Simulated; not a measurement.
# Pd4Si4La2, PBE: a self-consistent calculation at fixed positions

Program: an electronic-structure code (development build), plane waves with its own PAW datasets. The cell is disordered. It was generated, and needn't be a real material.

## Input

Lengths are in Å, energies in eV and positions fractional. Keys for the starting density, mixing and convergence are left out.

```yaml
crystal:
  lattice:
    - [6.379828, -0.885176, 0.439693]
    - [-0.255936, 5.934013, -0.490277]
    - [-0.908302, 0.265038, 5.134619]
  atoms:
    - { symbol: Pd, position: [0.607035, 0.146184, 0.788344] }
    - { symbol: Pd, position: [0.222535, 0.378759, 0.661924] }
    - { symbol: Pd, position: [0.983661, 0.703876, 0.986366] }
    - { symbol: Pd, position: [0.613432, 0.515615, 0.551192] }
    - { symbol: Si, position: [0.98598, 0.629988, 0.500094] }
    - { symbol: Si, position: [0.850744, 0.074981, 0.294559] }
    - { symbol: Si, position: [0.314822, 0.85164, 0.581518] }
    - { symbol: Si, position: [0.951797, 0.044046, 0.734749] }
    - { symbol: La, position: [0.519359, 0.704529, 0.04873] }
    - { symbol: La, position: [0.279192, 0.153621, 0.164963] }
kpoints:
  mp_grid: { grid: [3, 3, 4], shift: [0.0, 0.5, 0.5] }
magnetization:
  spin_polarized: false
scf:
  occupations: { method: fermi_dirac }
  lower_state_search: "off"
hamiltonian:
  pseudopotentials: { kind: paw }
  xc: pbe
basis:
  ecutwfc: 420
```

## Result

- Free energy: -42936.8566 eV per cell, -4293.6857 eV per atom (its zero depends on the PAW datasets)
- Energy extrapolated to zero smearing: -42936.7654 eV per cell
- Valence electrons: 110
- k-points at the start of the run: 18
- Spin: not polarised

Electrons near each atom are the smooth valence density's integral over a sphere (radii in Å: Pd 1.40, Si 1.40, La 1.40). The spheres may overlap, only waves up to 11 Å⁻¹ are summed, and the values aren't ionic charges.

| Atom | Electrons |
|---|---|
| Pd 1 | 17.40 |
| Pd 2 | 17.47 |
| Pd 3 | 17.30 |
| Pd 4 | 17.42 |
| Si 5 | 3.49 |
| Si 6 | 3.18 |
| Si 7 | 3.47 |
| Si 8 | 3.54 |
| La 9 | 8.37 |
| La 10 | 8.39 |

Long-wave Fourier components of the smooth valence density, as the integral over the cell of the density times exp(-iG·r), in electrons:

| h k l | d, Å | Re | Im |
|---|---|---|---|
| 1 0 0 | 6.301 | -9.54 | -0.07 |
| 0 1 0 | 5.851 | -14.8 | -3.40 |
| 0 0 1 | 5.183 | 1.40 | 26.9 |
| 1 -1 0 | 4.758 | 9.55 | -11.8 |
| 1 0 -1 | 4.257 | 15.0 | 8.48 |
| 0 1 -1 | 3.969 | 2.53 | 21.6 |
| 1 1 0 | 3.934 | -7.89 | 17.0 |
| 0 1 1 | 3.797 | 29.5 | 7.91 |
| 1 0 1 | 3.789 | 9.52 | -6.90 |
| 1 -1 -1 | 3.601 | -9.85 | -1.96 |
| 1 -1 1 | 3.416 | -17.0 | -14.5 |
| 1 1 -1 | 3.303 | 9.40 | 15.8 |
| 2 0 0 | 3.150 | 6.09 | -22.1 |
| 2 -1 0 | 3.022 | 11.7 | -13.9 |

This state isn't known to be the ground state.
